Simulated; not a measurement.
# Au4Cd4, r2SCAN0: a self-consistent calculation at fixed positions

Program: an electronic-structure code (development build), plane waves with its own PAW datasets. The cell is a known structure type with other elements put in, at an estimated volume. It was generated, and needn't be a real material.

## Input

Lengths are in Å, energies in eV and positions fractional. Keys for the starting density, mixing and convergence are left out.

```yaml
crystal:
  lattice:
    - [3.854983, 0.0, 0.0]
    - [0.0, 3.854983, 0.0]
    - [0.0, 0.0, 12.167567]
  atoms:
    - { symbol: Au, position: [0.0, 0.0, 0.0] }
    - { symbol: Au, position: [0.5, 0.0, 0.5] }
    - { symbol: Au, position: [0.5, 0.5, 0.0] }
    - { symbol: Au, position: [0.0, 0.5, 0.5] }
    - { symbol: Cd, position: [0.25, 0.25, 0.153] }
    - { symbol: Cd, position: [0.25, 0.25, 0.653] }
    - { symbol: Cd, position: [0.75, 0.75, 0.347] }
    - { symbol: Cd, position: [0.75, 0.75, 0.847] }
kpoints:
  mp_grid: { grid: [3, 3, 1], shift: [0, 0, 0] }
magnetization:
  spin_polarized: false
scf:
  occupations: { method: fermi_dirac, width: 0.0143 }
hamiltonian:
  pseudopotentials: { kind: paw }
  xc: r2scan0
basis:
  ecutwfc: 500
```

## Result

The hybrid ran on the mesh above. Its free energy and density were then corrected to a 5×5×2 mesh, by adding the change that an r2SCAN run showed between the two meshes.

- Free energy: -85705.5412 eV per cell, -10713.1927 eV per atom (its zero depends on the PAW datasets)
- Valence electrons: 156
- k-points at the start of the run: 3
- Spin: not polarised

Electrons near each atom are the smooth valence density's integral over a sphere (radii in Å: Au 1.40, Cd 1.40). The spheres may overlap, only waves up to 11 Å⁻¹ are summed, and the values aren't ionic charges.

| Atom | Electrons |
|---|---|
| Au 1 | 18.30 |
| Au 2 | 18.30 |
| Au 3 | 18.30 |
| Au 4 | 18.30 |
| Cd 5 | 19.09 |
| Cd 6 | 19.09 |
| Cd 7 | 19.09 |
| Cd 8 | 19.09 |

Long-wave Fourier components of the smooth valence density, as its integral over the cell times exp(-iG·r), in electrons:

| h k l | d, Å | Re | Im |
|---|---|---|---|
| 0 0 2 | 6.084 | 42.5 | 0.00 |
| 0 1 2 | 3.256 | -53.1 | 0.00 |
| 0 1 -2 | 3.256 | 53.1 | 0.00 |
| 1 0 2 | 3.256 | -53.1 | 0.00 |
| 1 0 -2 | 3.256 | 53.1 | 0.00 |
| 0 0 4 | 3.042 | 5.97 | 0.00 |
| 1 1 0 | 2.726 | -50.3 | 0.00 |
| 1 -1 0 | 2.726 | 50.3 | 0.00 |
| 1 1 1 | 2.660 | 41.7 | 0.00 |
| 1 1 -1 | 2.660 | 41.7 | 0.00 |
| 1 -1 1 | 2.660 | 41.7 | 0.00 |
| 1 -1 -1 | 2.660 | 41.7 | 0.00 |
| 1 1 2 | 2.488 | 16.0 | 0.00 |
| 1 1 -2 | 2.488 | 16.0 | 0.00 |

This state isn't known to be the ground state.
